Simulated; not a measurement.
# K2Cu2F6, a composed functional: a self-consistent calculation at fixed positions

Program: an electronic-structure code (development build), plane waves with its own PAW datasets. The cell is a slab in vacuum. It was generated, and needn't be a real material.

## Input

Lengths are in Å, energies in eV and positions fractional. Keys for the starting density, mixing and convergence are left out.

```yaml
crystal:
  lattice:
    - [5.551611, 0.0, 0.0]
    - [-0.208, -5.87884, 0.0]
    - [0.0, 0.0, 19.2947853]
  atoms:
    - { symbol: K, position: [0.652234, 0.643574, 0.54742963] }
    - { symbol: K, position: [0.151379, 0.131006, 0.55609753] }
    - { symbol: Cu, position: [0.628342, 0.114662, 0.45613404] }
    - { symbol: Cu, position: [0.137377, 0.602046, 0.44658901] }
    - { symbol: F, position: [0.870802, 0.362572, 0.44296331] }
    - { symbol: F, position: [0.368358, 0.856066, 0.45001739] }
    - { symbol: F, position: [0.636837, 0.13298, 0.54445703] }
    - { symbol: F, position: [0.90973, 0.826767, 0.4554568] }
    - { symbol: F, position: [0.175415, 0.616684, 0.55946646] }
    - { symbol: F, position: [0.330411, 0.385855, 0.44053354] }
kpoints:
  mp_grid: { grid: [3, 3, 1], shift: [0.0, 0.0, 0.0] }
magnetization:
  spin_polarized: false
scf:
  occupations: { method: gaussian, width: 0.0261 }
  lower_state_search: "off"
hamiltonian:
  pseudopotentials: { kind: paw }
  xc:
    exchange: { pbe: { weight: 1.0, kappa: 0.773, mu: 0.2746 } }
    correlation: lda
efield:
  axis: 3
  dipole_correction: true
  amplitude: -0.179
basis:
  ecutwfc: 420
```

## Result

- Free energy: -21436.5899 eV per cell, -2143.6590 eV per atom (its zero depends on the PAW datasets)
- Energy extrapolated to zero smearing: -21436.5899 eV per cell
- Valence electrons: 98
- k-points at the start of the run: 5
- Spin: not polarised

Electrons near each atom are the smooth valence density's integral over a sphere (radii in Å: K 1.40, Cu 1.40, F 0.96). The spheres may overlap, only waves up to 11 Å⁻¹ are summed, and the values aren't ionic charges.

| Atom | Electrons |
|---|---|
| K 1 | 7.84 |
| K 2 | 7.81 |
| Cu 3 | 18.92 |
| Cu 4 | 19.41 |
| F 5 | 6.69 |
| F 6 | 6.70 |
| F 7 | 6.79 |
| F 8 | 6.71 |
| F 9 | 6.69 |
| F 10 | 6.77 |

Long-wave Fourier components of the smooth valence density, as the integral over the cell of the density times exp(-iG·r), in electrons:

| h k l | d, Å | Re | Im |
|---|---|---|---|
| 0 0 1 | 19.295 | -92.2 | -10.4 |
| 0 0 2 | 9.647 | 75.8 | 19.5 |
| 0 0 3 | 6.432 | -51.9 | -26.4 |
| 0 1 0 | 5.879 | -3.16 | 0.64 |
| 0 1 1 | 5.624 | 2.50 | 1.42 |
| 0 1 -1 | 5.624 | 2.44 | -2.56 |
| 1 0 0 | 5.548 | 0.48 | -3.93 |
| 1 0 1 | 5.332 | -0.86 | 2.22 |
| 1 0 -1 | 5.332 | 0.62 | 4.01 |
| 0 1 2 | 5.020 | -0.69 | -3.12 |
| 0 1 -2 | 5.020 | -0.45 | 3.84 |
| 0 0 4 | 4.824 | 24.5 | 30.3 |
| 1 0 2 | 4.809 | 0.52 | 0.81 |
| 1 0 -2 | 4.809 | -2.27 | -2.58 |

This state isn't known to be the ground state.
